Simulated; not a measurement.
# O8S2Cd2, a composed functional: a self-consistent calculation at fixed positions

Program: an electronic-structure code (development build), plane waves with its own PAW datasets. The cell matches entry 8103529 of the Crystallography Open Database, at 0.975 times its volume per atom.

## Input

Lengths are in Å, energies in eV and positions fractional. Keys for the starting density, mixing and convergence are left out.

```yaml
crystal:
  lattice:
    - [4.658511, 0.0, 0.0]
    - [0.0, 4.679235, 0.0]
    - [0.0, 0.0, 6.502402]
  atoms:
    - { symbol: O, position: [0.36, 0.6703, 0.0] }
    - { symbol: O, position: [0.64, 0.1703, 0.5] }
    - { symbol: S, position: [0.6657, 0.7306, 0.0] }
    - { symbol: S, position: [0.3343, 0.2306, 0.5] }
    - { symbol: O, position: [0.7009, 0.0421, 0.0] }
    - { symbol: O, position: [0.2991, 0.5421, 0.5] }
    - { symbol: Cd, position: [0.14161, 0.25, 0.0] }
    - { symbol: Cd, position: [0.85839, 0.75, 0.5] }
    - { symbol: O, position: [0.8052, 0.6013, 0.1798] }
    - { symbol: O, position: [0.8052, 0.6013, 0.8202] }
    - { symbol: O, position: [0.1948, 0.1013, 0.6798] }
    - { symbol: O, position: [0.1948, 0.1013, 0.3202] }
kpoints:
  mp_grid: { grid: [4, 4, 3], shift: [0.5, 0.5, 0.0] }
magnetization:
  spin_polarized: false
scf:
  occupations: { method: fermi_dirac }
  lower_state_search: "off"
hamiltonian:
  pseudopotentials: { kind: paw }
  xc: { exchange: { rpbe: 0.8, slater: 0.2 }, correlation: lda }
basis:
  ecutwfc: 420
```

## Result

- Free energy: -22954.4657 eV per cell, -1912.8721 eV per atom (its zero depends on the PAW datasets)
- Energy extrapolated to zero smearing: -22954.4657 eV per cell
- Valence electrons: 100
- k-points at the start of the run: 8
- Spin: not polarised

Electrons near each atom are the smooth valence density's integral over a sphere (radii in Å: O 0.95, S 1.32, Cd 1.40). The spheres may overlap, only waves up to 11 Å⁻¹ are summed, and the values aren't ionic charges.

| Atom | Electrons |
|---|---|
| O 1 | 6.02 |
| O 2 | 6.02 |
| S 3 | 10.49 |
| S 4 | 10.49 |
| O 5 | 5.99 |
| O 6 | 5.99 |
| Cd 7 | 18.61 |
| Cd 8 | 18.61 |
| O 9 | 6.01 |
| O 10 | 6.01 |
| O 11 | 6.01 |
| O 12 | 6.01 |

Long-wave Fourier components of the smooth valence density, as its integral over the cell times exp(-iG·r), in electrons:

| h k l | d, Å | Re | Im |
|---|---|---|---|
| 1 0 0 | 4.659 | 14.1 | 0.00 |
| 0 1 1 | 3.798 | -2.80 | -12.9 |
| 0 1 -1 | 3.798 | -2.80 | -12.9 |
| 1 0 1 | 3.787 | 0.00 | -8.33 |
| 1 0 -1 | 3.787 | 0.00 | -8.33 |
| 1 1 0 | 3.301 | -28.3 | -2.64 |
| 1 -1 0 | 3.301 | 28.3 | -2.64 |
| 0 0 2 | 3.251 | 40.0 | 0.00 |
| 1 1 1 | 2.944 | -1.73 | -21.6 |
| 1 1 -1 | 2.944 | -1.73 | -21.6 |
| 1 -1 1 | 2.944 | -1.73 | 21.6 |
| 1 -1 -1 | 2.944 | -1.73 | 21.6 |
| 1 0 2 | 2.666 | 2.39 | 0.00 |
| 1 0 -2 | 2.666 | 2.39 | 0.00 |

This state isn't known to be the ground state.
